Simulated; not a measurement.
# Co2, PBE with spin-orbit coupling: a self-consistent calculation at fixed positions

Program: an electronic-structure code (development build), plane waves with its own PAW datasets. The cell is a known structure type with other elements put in, at an estimated volume. It was generated, and needn't be a real material.

## Input

Lengths are in Å, energies in eV and positions fractional. Keys for the starting density, mixing and convergence are left out.

```yaml
crystal:
  lattice:
    - [2.910205, 0.015927, 0.044428]
    - [0.015927, 2.685641, -0.013609]
    - [0.044428, -0.013609, 2.761928]
  atoms:
    - { symbol: Co, position: [0.504007, 0.485476, 0.517791], spin: 2.26, spin_axis: [0.98944, 0.05901, 0.13235] }
    - { symbol: Co, position: [0.943093, 0.155222, 0.967708], spin: 2.26, spin_axis: [-0.42228, -0.87681, -0.22996] }
kpoints:
  mp_grid: { grid: [6, 7, 6], shift: [0.0, 0.5, 0.5] }
magnetization:
  noncollinear: true
  spin_orbit: true
scf:
  occupations: { method: methfessel_paxton, width: 0.2096 }
hamiltonian:
  pseudopotentials: { kind: paw_fr }
  xc: pbe
basis:
  ecutwfc: 420
```

## Result

The moments were held by a constraint that the input above leaves out: spin_locking {"lock_directions": true}.

- Free energy: -10251.1672 eV per cell, -5125.5836 eV per atom (its zero depends on the PAW datasets)
- Energy extrapolated to zero smearing: -10251.1661 eV per cell
- Valence electrons: 34
- k-points at the start of the run: 252
- Spin: spinor wavefunctions
- Total spin moment of the cell: about (0.2, -0.3, 0.0) μB

Electrons near each atom are the smooth valence density's integral over a sphere (radii in Å: Co 1.39). The spheres may overlap, only waves up to 11 Å⁻¹ are summed, and the values aren't ionic charges. The spin moments are the program's own, under a smooth weight round each atom that overlaps its neighbours', so an atom can show some of a neighbour's spin and they needn't add up to the total.

| Atom | Electrons | Spin moment (x, y, z), μB |
|---|---|---|
| Co 1 | 17.39 | 0.35, 0.00, 0.04 |
| Co 2 | 17.40 | -0.13, -0.32, -0.08 |

Long-wave Fourier components of the smooth valence density, as its integral over the cell times exp(-iG·r), in electrons:

| h k l | d, Å | Re | Im |
|---|---|---|---|
| 1 0 0 | 2.909 | -0.78 | 4.67 |
| 0 0 1 | 2.761 | -0.17 | 3.79 |
| 0 1 0 | 2.685 | -5.17 | -10.9 |
| 1 0 1 | 2.035 | 17.8 | 3.82 |
| 1 1 0 | 1.985 | 17.2 | -4.86 |
| 1 0 -1 | 1.972 | 18.7 | 2.26 |
| 1 -1 0 | 1.962 | 11.5 | 8.00 |
| 0 1 -1 | 1.935 | 12.6 | -6.67 |
| 0 1 1 | 1.915 | 15.7 | -6.58 |
| 1 1 1 | 1.622 | -0.65 | -2.77 |
| 1 -1 1 | 1.621 | -7.28 | 9.50 |
| 1 1 -1 | 1.601 | -2.31 | -6.94 |
| 1 -1 -1 | 1.578 | -4.30 | 6.82 |
| 2 0 0 | 1.454 | 11.9 | 4.11 |
